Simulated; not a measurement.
# Ga3LaOs2, r2SCAN: a self-consistent calculation at fixed positions

Program: an electronic-structure code (development build), plane waves with its own PAW datasets. The cell is a known structure type with other elements put in, then strained and with its atoms displaced. It was generated, and needn't be a real material.

## Input

Lengths are in Å, energies in eV and positions fractional. Keys for the starting density, mixing and convergence are left out.

```yaml
crystal:
  lattice:
    - [5.32215, 0.012979, 0.010395]
    - [-2.649835, 4.618247, 0.015145]
    - [0.008164, 0.018449, 4.191352]
  atoms:
    - { symbol: Ga, position: [0.503616, 0.011577, 0.459549] }
    - { symbol: Ga, position: [0.523537, 0.484474, 0.41838] }
    - { symbol: Ga, position: [0.996654, 0.466437, 0.479609] }
    - { symbol: La, position: [0.043783, 0.035493, 0.020584] }
    - { symbol: Os, position: [0.282822, 0.663229, 0.996461] }
    - { symbol: Os, position: [0.665302, 0.315332, 0.02264] }
kpoints:
  mp_grid: { grid: [4, 4, 4], shift: [0.5, 0.5, 0.0] }
magnetization:
  spin_polarized: false
scf:
  occupations: { method: fermi_dirac }
  lower_state_search: "off"
hamiltonian:
  pseudopotentials: { kind: paw }
  xc: r2scan
basis:
  ecutwfc: 500
```

## Result

- Free energy: -40429.8782 eV per cell, -6738.3130 eV per atom (its zero depends on the PAW datasets)
- Energy extrapolated to zero smearing: -40429.8163 eV per cell
- Valence electrons: 82
- k-points at the start of the run: 32
- Spin: not polarised

Electrons near each atom are the smooth valence density's integral over a sphere (radii in Å: Ga 1.40, La 1.40, Os 1.40). The spheres may overlap, only waves up to 11 Å⁻¹ are summed, and the values aren't ionic charges.

| Atom | Electrons |
|---|---|
| Ga 1 | 12.65 |
| Ga 2 | 12.69 |
| Ga 3 | 12.65 |
| La 4 | 8.46 |
| Os 5 | 15.03 |
| Os 6 | 15.26 |

Long-wave Fourier components of the smooth valence density, as its integral over the cell times exp(-iG·r), in electrons:

| h k l | d, Å | Re | Im |
|---|---|---|---|
| 0 1 0 | 4.625 | -15.5 | -6.50 |
| 1 0 0 | 4.623 | -13.1 | -1.30 |
| 1 -1 0 | 4.603 | -20.7 | -3.10 |
| 0 0 1 | 4.191 | 0.19 | -11.5 |
| 0 1 1 | 3.119 | 1.15 | 5.23 |
| 1 0 1 | 3.117 | 7.22 | 1.86 |
| 1 -1 -1 | 3.101 | 4.32 | 0.08 |
| 1 -1 1 | 3.098 | -0.28 | -1.46 |
| 1 0 -1 | 3.093 | 3.20 | -9.72 |
| 0 1 -1 | 3.092 | 6.05 | -1.36 |
| 1 1 0 | 2.673 | 10.0 | 0.61 |
| 1 -2 0 | 2.662 | 9.85 | -0.52 |
| 2 -1 0 | 2.661 | 9.60 | 7.79 |
| 0 2 0 | 2.312 | 16.7 | 1.58 |

This state isn't known to be the ground state.
